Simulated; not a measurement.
# GdPd3BRh3Cr3P3, PBE: a self-consistent calculation at fixed positions

Program: an electronic-structure code (development build), plane waves with its own PAW datasets. The cell is a stack of two films. It was generated, and needn't be a real material.

## Input

Lengths are in Å, energies in eV and positions fractional. Keys for the starting density, mixing and convergence are left out.

```yaml
crystal:
  lattice:
    - [6.214743, 0.069523, 0.025294]
    - [0.044699, 3.929937, 0.01824]
    - [0.035741, 0.040089, 8.937551]
  atoms:
    - { symbol: Gd, position: [0.442689, 0.107383, 0.105289] }
    - { symbol: Pd, position: [0.656746, 0.617326, 0.24835] }
    - { symbol: Pd, position: [0.146322, 0.6642, 0.252252] }
    - { symbol: Pd, position: [0.926331, 0.125257, 0.095444] }
    - { symbol: B, position: [0.902776, 0.687352, 0.079859] }
    - { symbol: Rh, position: [0.673467, 0.201626, 0.633745] }
    - { symbol: Rh, position: [0.126667, 0.179629, 0.893375] }
    - { symbol: Rh, position: [0.009038, 0.21093, 0.457818] }
    - { symbol: Cr, position: [0.450309, 0.76047, 0.831542] }
    - { symbol: Cr, position: [0.997279, 0.715203, 0.684745] }
    - { symbol: Cr, position: [0.358464, 0.699953, 0.452354] }
    - { symbol: P, position: [0.796563, 0.747846, 0.450632] }
    - { symbol: P, position: [0.292978, 0.233, 0.655264] }
    - { symbol: P, position: [0.755243, 0.267354, 0.846486] }
kpoints:
  mp_grid: { grid: [3, 5, 2], shift: [0.5, 0.5, 0.5] }
magnetization:
  spin_polarized: false
scf:
  occupations: { method: fermi_dirac }
  lower_state_search: "off"
hamiltonian:
  pseudopotentials: { kind: paw }
  xc: pbe
basis:
  ecutwfc: 420
```

## Result

- Free energy: -62004.5278 eV per cell, -4428.8948 eV per atom (its zero depends on the PAW datasets)
- Energy extrapolated to zero smearing: -62003.8871 eV per cell
- Valence electrons: 183
- k-points at the start of the run: 15
- Spin: not polarised

Electrons near each atom are the smooth valence density's integral over a sphere (radii in Å: Gd 1.40, Pd 1.40, B 1.15, Rh 1.40, Cr 1.40, P 1.39). The spheres may overlap, only waves up to 11 Å⁻¹ are summed, and the values aren't ionic charges.

| Atom | Electrons |
|---|---|
| Gd 1 | 16.06 |
| Pd 2 | 17.79 |
| Pd 3 | 17.59 |
| Pd 4 | 18.18 |
| B 5 | 3.39 |
| Rh 6 | 16.73 |
| Rh 7 | 16.70 |
| Rh 8 | 16.46 |
| Cr 9 | 13.10 |
| Cr 10 | 13.21 |
| Cr 11 | 13.32 |
| P 12 | 5.32 |
| P 13 | 4.83 |
| P 14 | 5.36 |

Long-wave Fourier components of the smooth valence density, as its integral over the cell times exp(-iG·r), in electrons:

| h k l | d, Å | Re | Im |
|---|---|---|---|
| 0 0 1 | 8.937 | 0.30 | -11.8 |
| 1 0 0 | 6.213 | 14.4 | -4.03 |
| 1 0 1 | 5.121 | -3.36 | -6.27 |
| 1 0 -1 | 5.083 | -2.87 | -3.75 |
| 0 0 2 | 4.468 | -10.1 | -12.1 |
| 0 1 0 | 3.929 | 9.18 | -2.03 |
| 1 0 2 | 3.642 | 32.2 | -5.36 |
| 1 0 -2 | 3.614 | -15.9 | -6.51 |
| 0 1 1 | 3.609 | 30.3 | -2.04 |
| 0 1 -1 | 3.585 | 4.73 | -22.9 |
| 1 1 0 | 3.355 | 16.3 | -17.4 |
| 1 -1 0 | 3.288 | -8.03 | 15.1 |
| 1 1 1 | 3.154 | -16.9 | -10.1 |
| 1 1 -1 | 3.129 | -8.86 | -7.43 |

This state isn't known to be the ground state.
